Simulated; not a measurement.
# Mn4S8K8, PBE: a self-consistent calculation at fixed positions

Program: an electronic-structure code (development build), plane waves with its own PAW datasets. The cell is disordered. It was generated, and needn't be a real material.

## Input

Lengths are in Å, energies in eV and positions fractional. Keys for the starting density, mixing and convergence are left out.

```yaml
crystal:
  lattice:
    - [7.504768, 0.008815, -0.719423]
    - [-1.087952, 8.156602, -1.126163]
    - [0.560015, 0.714321, 9.181167]
  atoms:
    - { symbol: Mn, position: [0.00317, 0.761853, 0.596582] }
    - { symbol: Mn, position: [0.683638, 0.841363, 0.459321] }
    - { symbol: Mn, position: [0.819663, 0.007461, 0.733125] }
    - { symbol: Mn, position: [0.431596, 0.340803, 0.201937] }
    - { symbol: S, position: [0.085571, 0.142651, 0.586201] }
    - { symbol: S, position: [0.809355, 0.348002, 0.971013] }
    - { symbol: S, position: [0.220669, 0.818208, 0.972338] }
    - { symbol: S, position: [0.428284, 0.243611, 0.492347] }
    - { symbol: S, position: [0.531231, 0.538275, 0.433062] }
    - { symbol: S, position: [0.509609, 0.283074, 0.860478] }
    - { symbol: S, position: [0.623856, 0.062522, 0.985586] }
    - { symbol: S, position: [0.902549, 0.743896, 0.866884] }
    - { symbol: K, position: [0.107743, 0.529575, 0.324167] }
    - { symbol: K, position: [0.389793, 0.961181, 0.687679] }
    - { symbol: K, position: [0.713249, 0.653606, 0.140893] }
    - { symbol: K, position: [0.306359, 0.518423, 0.700254] }
    - { symbol: K, position: [0.138236, 0.16761, 0.959704] }
    - { symbol: K, position: [0.784971, 0.411262, 0.649955] }
    - { symbol: K, position: [0.330135, 0.939305, 0.28952] }
    - { symbol: K, position: [0.780386, 0.168378, 0.29043] }
kpoints:
  mp_grid: { grid: [3, 3, 2], shift: [0.5, 0.0, 0.0] }
magnetization:
  spin_polarized: false
scf:
  occupations: { method: fermi_dirac }
  lower_state_search: "off"
hamiltonian:
  pseudopotentials: { kind: paw }
  xc: pbe
basis:
  ecutwfc: 420
```

## Result

- Free energy: -35104.5362 eV per cell, -1755.2268 eV per atom (its zero depends on the PAW datasets)
- Energy extrapolated to zero smearing: -35103.8117 eV per cell
- Valence electrons: 180
- k-points at the start of the run: 10
- Spin: not polarised

Electrons near each atom are the smooth valence density's integral over a sphere (radii in Å: Mn 1.40, S 1.32, K 1.40). The spheres may overlap, only waves up to 11 Å⁻¹ are summed, and the values aren't ionic charges.

| Atom | Electrons |
|---|---|
| Mn 1 | 13.95 |
| Mn 2 | 13.96 |
| Mn 3 | 13.92 |
| Mn 4 | 13.90 |
| S 5 | 5.10 |
| S 6 | 5.16 |
| S 7 | 5.09 |
| S 8 | 5.15 |
| S 9 | 5.18 |
| S 10 | 5.18 |
| S 11 | 5.10 |
| S 12 | 5.06 |
| K 13 | 7.84 |
| K 14 | 7.91 |
| K 15 | 7.86 |
| K 16 | 7.86 |
| K 17 | 7.88 |
| K 18 | 7.89 |
| K 19 | 7.86 |
| K 20 | 7.86 |

Long-wave Fourier components of the smooth valence density, as its integral over the cell times exp(-iG·r), in electrons:

| h k l | d, Å | Re | Im |
|---|---|---|---|
| 0 0 1 | 9.197 | -19.8 | 10.9 |
| 0 1 0 | 8.228 | 12.4 | -0.67 |
| 1 0 0 | 7.481 | -5.76 | 14.9 |
| 0 1 -1 | 6.362 | 5.73 | -37.2 |
| 1 0 -1 | 5.929 | 3.99 | -28.8 |
| 0 1 1 | 5.926 | -10.2 | -2.88 |
| 1 -1 0 | 5.895 | 12.3 | -9.89 |
| 1 0 1 | 5.686 | -8.94 | 17.6 |
| 1 1 0 | 5.234 | -2.09 | 26.9 |
| 1 -1 1 | 5.003 | -5.24 | -9.57 |
| 1 -1 -1 | 4.924 | -2.16 | -5.88 |
| 1 1 -1 | 4.704 | 14.6 | -19.8 |
| 0 0 2 | 4.598 | -10.2 | -10.1 |
| 1 1 1 | 4.409 | 0.68 | -1.61 |

This state isn't known to be the ground state.
